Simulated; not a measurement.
# Se4GeCdCu2, PBE +U: a self-consistent calculation at fixed positions

Program: an electronic-structure code (development build), plane waves with its own PAW datasets. The cell is a known structure type with other elements put in, then strained and with its atoms displaced. It was generated, and needn't be a real material.

## Input

Lengths are in Å, energies in eV and positions fractional. Keys for the starting density, mixing and convergence are left out.

```yaml
crystal:
  lattice:
    - [-0.099671, 5.819029, 0.042247]
    - [5.516428, -0.099671, -0.112426]
    - [2.818265, 2.818386, -5.862096]
  atoms:
    - { symbol: Se, position: [0.378353, 0.46093, 0.702522] }
    - { symbol: Se, position: [0.548418, 0.155179, 0.291059] }
    - { symbol: Se, position: [0.907681, 0.867543, 0.682782] }
    - { symbol: Se, position: [0.126119, 0.579058, 0.322581] }
    - { symbol: Ge, position: [0.511236, 0.55867, 0.993525] }
    - { symbol: Cd, position: [0.018402, 0.027324, 0.984502] }
    - { symbol: Cu, position: [0.726449, 0.238762, 0.507021], spin: 1, spin_axis: [0.41403, 0.10059, -0.90469] }
    - { symbol: Cu, position: [0.251699, 0.81789, 0.442399], spin: 1, spin_axis: [-0.77715, 0.47372, -0.41427] }
kpoints:
  mp_grid: { grid: [4, 4, 3], shift: [0.5, 0.0, 0.5] }
magnetization:
  noncollinear: true
  spin_orbit: false
scf:
  occupations: { method: fermi_dirac, width: 0.0535 }
hamiltonian:
  pseudopotentials: { kind: paw }
  xc: pbe
  hubbard:
    projectors: all-electron-ortho-atomic
    sites: [{ species: Cu, l: d, u: 5.49, j: 0.73 }]
total_charge: 1
basis:
  ecutwfc: 420
```

## Result

- Free energy: -47683.5791 eV per cell, -5960.4474 eV per atom (its zero depends on the PAW datasets)
- Energy extrapolated to zero smearing: -47683.5568 eV per cell
- Valence electrons: 135
- k-points at the start of the run: 48
- Spin: spinor wavefunctions, with every site's spin moment under 0.01 μB

Electrons near each atom are the smooth valence density's integral over a sphere (radii in Å: Se 1.40, Ge 1.40, Cd 1.40, Cu 1.40). The spheres may overlap, only waves up to 11 Å⁻¹ are summed, and the values aren't ionic charges.

| Atom | Electrons |
|---|---|
| Se 1 | 14.92 |
| Se 2 | 15.24 |
| Se 3 | 15.09 |
| Se 4 | 15.15 |
| Ge 5 | 12.75 |
| Cd 6 | 18.54 |
| Cu 7 | 18.53 |
| Cu 8 | 19.52 |

Eigenvalues of the Hubbard occupation matrices (spin and orbital together):

- Cu 7 3d: 0.97 0.97 0.98 0.98 0.98 0.98 0.99 0.99 0.99 0.99
- Cu 8 3d: 0.95 0.95 0.97 0.97 0.97 0.97 0.98 0.98 0.99 0.99

Long-wave Fourier components of the smooth valence density, as its integral over the cell times exp(-iG·r), in electrons:

| h k l | d, Å | Re | Im |
|---|---|---|---|
| 0 0 1 | 5.823 | -23.9 | -3.16 |
| 1 0 0 | 5.231 | 0.49 | -9.02 |
| 1 0 1 | 5.176 | -4.20 | 7.06 |
| 0 1 1 | 5.058 | -3.52 | -1.50 |
| 0 1 0 | 4.908 | 5.52 | 1.79 |
| 1 -1 0 | 4.072 | -3.58 | -4.79 |
| 1 1 1 | 3.933 | -5.99 | -10.5 |
| 1 -1 -1 | 3.398 | 61.3 | -34.5 |
| 1 1 2 | 3.288 | 51.4 | -39.3 |
| 1 -1 1 | 3.279 | 42.2 | 54.6 |
| 1 0 -1 | 3.249 | 12.2 | -4.46 |
| 0 1 2 | 3.233 | 9.52 | -0.28 |
| 1 1 0 | 3.231 | 52.2 | 31.3 |
| 1 0 2 | 3.209 | 22.9 | 7.49 |

This state isn't known to be the ground state.
